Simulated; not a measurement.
# Ti4Si8, a composed functional: a self-consistent calculation at fixed positions

Program: an electronic-structure code (development build), plane waves with its own PAW datasets. The cell is strained, with displaced atoms. It was generated, and needn't be a real material.

## Input

Lengths are in Å, energies in eV and positions fractional. Keys for the starting density, mixing and convergence are left out.

```yaml
crystal:
  lattice:
    - [-4.452912, 4.958114, -0.04845]
    - [0.091311, -2.44047, 4.600844]
    - [4.309631, 4.825356, 0.059817]
  atoms:
    - { symbol: Ti, position: [0.003546, 0.014585, 0.026549] }
    - { symbol: Ti, position: [0.978701, 0.01336, 0.498992] }
    - { symbol: Ti, position: [0.498617, 0.976226, 0.991615] }
    - { symbol: Ti, position: [0.513074, 0.967933, 0.467096] }
    - { symbol: Si, position: [0.160993, 0.648466, 0.645492] }
    - { symbol: Si, position: [0.140872, 0.625296, 0.154884] }
    - { symbol: Si, position: [0.66725, 0.638221, 0.67196] }
    - { symbol: Si, position: [0.667352, 0.647091, 0.155987] }
    - { symbol: Si, position: [0.344575, 0.347227, 0.824366] }
    - { symbol: Si, position: [0.361234, 0.372314, 0.345672] }
    - { symbol: Si, position: [0.838163, 0.378272, 0.846729] }
    - { symbol: Si, position: [0.857135, 0.35521, 0.343855] }
kpoints:
  mp_grid: { grid: [3, 4, 3], shift: [0.5, 0.5, 0.0] }
magnetization:
  spin_polarized: false
scf:
  occupations: { method: fermi_dirac }
  lower_state_search: "off"
hamiltonian:
  pseudopotentials: { kind: paw }
  xc:
    exchange: { pbe: { weight: 1.0, kappa: 0.639, mu: 0.1524 } }
    correlation: pbe
basis:
  ecutwfc: 420
```

## Result

- Free energy: -14905.7128 eV per cell, -1242.1427 eV per atom (its zero depends on the PAW datasets)
- Energy extrapolated to zero smearing: -14905.5721 eV per cell
- Valence electrons: 80
- k-points at the start of the run: 18
- Spin: not polarised

Electrons near each atom are the smooth valence density's integral over a sphere (radii in Å: Ti 1.40, Si 1.40). The spheres may overlap, only waves up to 11 Å⁻¹ are summed, and the values aren't ionic charges.

| Atom | Electrons |
|---|---|
| Ti 1 | 10.84 |
| Ti 2 | 10.82 |
| Ti 3 | 10.77 |
| Ti 4 | 10.85 |
| Si 5 | 3.27 |
| Si 6 | 3.34 |
| Si 7 | 3.35 |
| Si 8 | 3.44 |
| Si 9 | 3.22 |
| Si 10 | 3.29 |
| Si 11 | 3.35 |
| Si 12 | 3.43 |

Long-wave Fourier components of the smooth valence density, as its integral over the cell times exp(-iG·r), in electrons:

| h k l | d, Å | Re | Im |
|---|---|---|---|
| 1 0 0 | 6.200 | 0.29 | 2.40 |
| 0 0 1 | 6.108 | -0.12 | -3.21 |
| 0 1 0 | 4.603 | 25.5 | 1.79 |
| 1 -1 0 | 4.539 | 0.26 | 6.07 |
| 0 1 -1 | 4.396 | -0.01 | 2.62 |
| 1 0 -1 | 4.379 | -0.39 | -1.10 |
| 1 0 1 | 4.324 | 0.11 | -2.29 |
| 1 -1 1 | 4.313 | 1.00 | -2.83 |
| 0 1 1 | 3.223 | 0.22 | -2.80 |
| 1 -1 -1 | 3.212 | -1.22 | -2.43 |
| 1 1 0 | 3.196 | -0.28 | -2.62 |
| 1 1 -1 | 3.134 | -0.56 | -1.62 |
| 2 -1 0 | 3.133 | 24.5 | -0.47 |
| 2 0 0 | 3.100 | 26.2 | 0.77 |

This state isn't known to be the ground state.
